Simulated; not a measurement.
# Bi2Ag4F4S2, PBE: a self-consistent calculation at fixed positions

Program: an electronic-structure code (development build), plane waves with its own PAW datasets. The cell is a known structure type with other elements put in, at an estimated volume. It was generated, and needn't be a real material.

## Input

Lengths are in Å, energies in eV and positions fractional. Keys for the starting density, mixing and convergence are left out.

```yaml
crystal:
  lattice:
    - [0.0, 6.421515, 0.0]
    - [5.950441, -3.210758, 0.0]
    - [0.0, 0.0, -6.106153]
  atoms:
    - { symbol: Bi, position: [0.016, 0.0, 0.082] }
    - { symbol: Bi, position: [0.984, 0.0, 0.582] }
    - { symbol: Ag, position: [0.4968, 0.6722, 0.2339] }
    - { symbol: Ag, position: [0.5032, 0.3278, 0.7339] }
    - { symbol: Ag, position: [0.8246, 0.3278, 0.2339] }
    - { symbol: Ag, position: [0.1754, 0.6722, 0.7339] }
    - { symbol: F, position: [0.4365, 0.3048, 0.323] }
    - { symbol: F, position: [0.5635, 0.6952, 0.823] }
    - { symbol: F, position: [0.1317, 0.6952, 0.323] }
    - { symbol: F, position: [0.8683, 0.3048, 0.823] }
    - { symbol: S, position: [0.774, 0.0, 0.33] }
    - { symbol: S, position: [0.226, 0.0, 0.83] }
kpoints:
  mp_grid: { grid: [3, 3, 3], shift: [0.0, 0.5, 0.5] }
magnetization:
  spin_polarized: false
scf:
  occupations: { method: fermi_dirac }
  lower_state_search: "off"
hamiltonian:
  pseudopotentials: { kind: paw }
  xc: pbe
basis:
  ecutwfc: 420
```

## Result

- Free energy: -60175.7286 eV per cell, -5014.6441 eV per atom (its zero depends on the PAW datasets)
- Energy extrapolated to zero smearing: -60175.6100 eV per cell
- Valence electrons: 146
- k-points at the start of the run: 8
- Spin: not polarised

Electrons near each atom are the smooth valence density's integral over a sphere (radii in Å: Bi 1.40, Ag 1.40, F 0.96, S 1.32). The spheres may overlap, only waves up to 11 Å⁻¹ are summed, and the values aren't ionic charges.

| Atom | Electrons |
|---|---|
| Bi 1 | 13.51 |
| Bi 2 | 13.51 |
| Ag 3 | 18.06 |
| Ag 4 | 18.06 |
| Ag 5 | 18.06 |
| Ag 6 | 18.06 |
| F 7 | 6.61 |
| F 8 | 6.61 |
| F 9 | 6.61 |
| F 10 | 6.61 |
| S 11 | 6.56 |
| S 12 | 6.56 |

Long-wave Fourier components of the smooth valence density, as its integral over the cell times exp(-iG·r), in electrons:

| h k l | d, Å | Re | Im |
|---|---|---|---|
| 0 1 0 | 5.950 | -6.07 | 0.00 |
| 1 0 0 | 5.651 | 3.96 | 0.00 |
| 1 -1 0 | 5.651 | 3.96 | 0.00 |
| 1 0 1 | 4.148 | 19.4 | 3.36 |
| 1 0 -1 | 4.148 | -19.4 | 3.36 |
| 1 -1 1 | 4.148 | 19.4 | 3.36 |
| 1 -1 -1 | 4.148 | -19.4 | 3.36 |
| 1 -2 0 | 3.375 | 52.2 | 0.00 |
| 1 1 0 | 3.375 | 52.2 | 0.00 |
| 2 -1 0 | 3.211 | -32.9 | 0.00 |
| 0 0 2 | 3.053 | -58.2 | -1.72 |
| 0 2 0 | 2.975 | -24.4 | 0.00 |
| 1 1 1 | 2.954 | -20.0 | -17.2 |
| 1 1 -1 | 2.954 | 20.0 | -17.2 |

This state isn't known to be the ground state.
